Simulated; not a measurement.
# SrAs2Cu4, HSE06: a self-consistent calculation at fixed positions

Program: an electronic-structure code (development build), plane waves with its own PAW datasets. The cell is strained, with displaced atoms. It was generated, and needn't be a real material.

## Input

Lengths are in Å, energies in eV and positions fractional. Keys for the starting density, mixing and convergence are left out.

```yaml
crystal:
  lattice:
    - [2.085655, 3.665163, 0.030283]
    - [-2.110631, 3.679583, 0.02027]
    - [0.026949, -2.393962, 7.912925]
  atoms:
    - { symbol: Sr, position: [0.014382, 0.00416, 0.005049] }
    - { symbol: As, position: [0.21997, 0.275692, 0.744314] }
    - { symbol: As, position: [0.746885, 0.761986, 0.252144] }
    - { symbol: Cu, position: [0.115417, 0.139362, 0.418636] }
    - { symbol: Cu, position: [0.880921, 0.837795, 0.578164] }
    - { symbol: Cu, position: [0.44241, 0.439242, 0.315875] }
    - { symbol: Cu, position: [0.530062, 0.568005, 0.689571] }
kpoints:
  mp_grid: { grid: [3, 3, 1], shift: [0, 0, 0] }
magnetization:
  spin_polarized: false
scf:
  occupations: { method: gaussian, width: 0.2198 }
hamiltonian:
  pseudopotentials: { kind: paw }
  xc: hse06
basis:
  ecutwfc: 420
```

## Result

The hybrid ran on the mesh above. Its free energy and density were then corrected to a 5×5×3 mesh, by adding the change that a PBE run showed between the two meshes.

- Free energy: -39761.0239 eV per cell, -5680.1463 eV per atom (its zero depends on the PAW datasets)
- Valence electrons: 116
- k-points at the start of the run: 5
- Spin: not polarised

Electrons near each atom are the smooth valence density's integral over a sphere (radii in Å: Sr 1.40, As 1.40, Cu 1.40). The spheres may overlap, only waves up to 11 Å⁻¹ are summed, and the values aren't ionic charges.

| Atom | Electrons |
|---|---|
| Sr 1 | 8.06 |
| As 2 | 14.27 |
| As 3 | 14.29 |
| Cu 4 | 18.57 |
| Cu 5 | 18.56 |
| Cu 6 | 18.70 |
| Cu 7 | 18.69 |

Long-wave Fourier components of the smooth valence density, as its integral over the cell times exp(-iG·r), in electrons:

| h k l | d, Å | Re | Im |
|---|---|---|---|
| 0 0 1 | 7.929 | -38.0 | -0.36 |
| 0 0 2 | 3.965 | -22.8 | 0.21 |
| 1 1 -1 | 3.622 | -4.31 | -1.39 |
| 0 1 0 | 3.613 | -5.96 | 1.95 |
| 1 0 0 | 3.597 | 0.63 | -2.66 |
| 1 1 0 | 3.522 | 3.94 | 0.93 |
| 0 1 -1 | 3.490 | 2.09 | 2.53 |
| 1 0 -1 | 3.464 | -7.43 | -0.38 |
| 0 1 1 | 3.117 | -1.62 | -4.69 |
| 1 0 1 | 3.115 | -0.12 | 1.42 |
| 1 1 -2 | 3.105 | -4.12 | -2.99 |
| 1 1 1 | 2.926 | 2.81 | -1.31 |
| 0 1 -2 | 2.894 | 5.96 | -0.50 |
| 1 0 -2 | 2.872 | 12.6 | 1.52 |

This state isn't known to be the ground state.
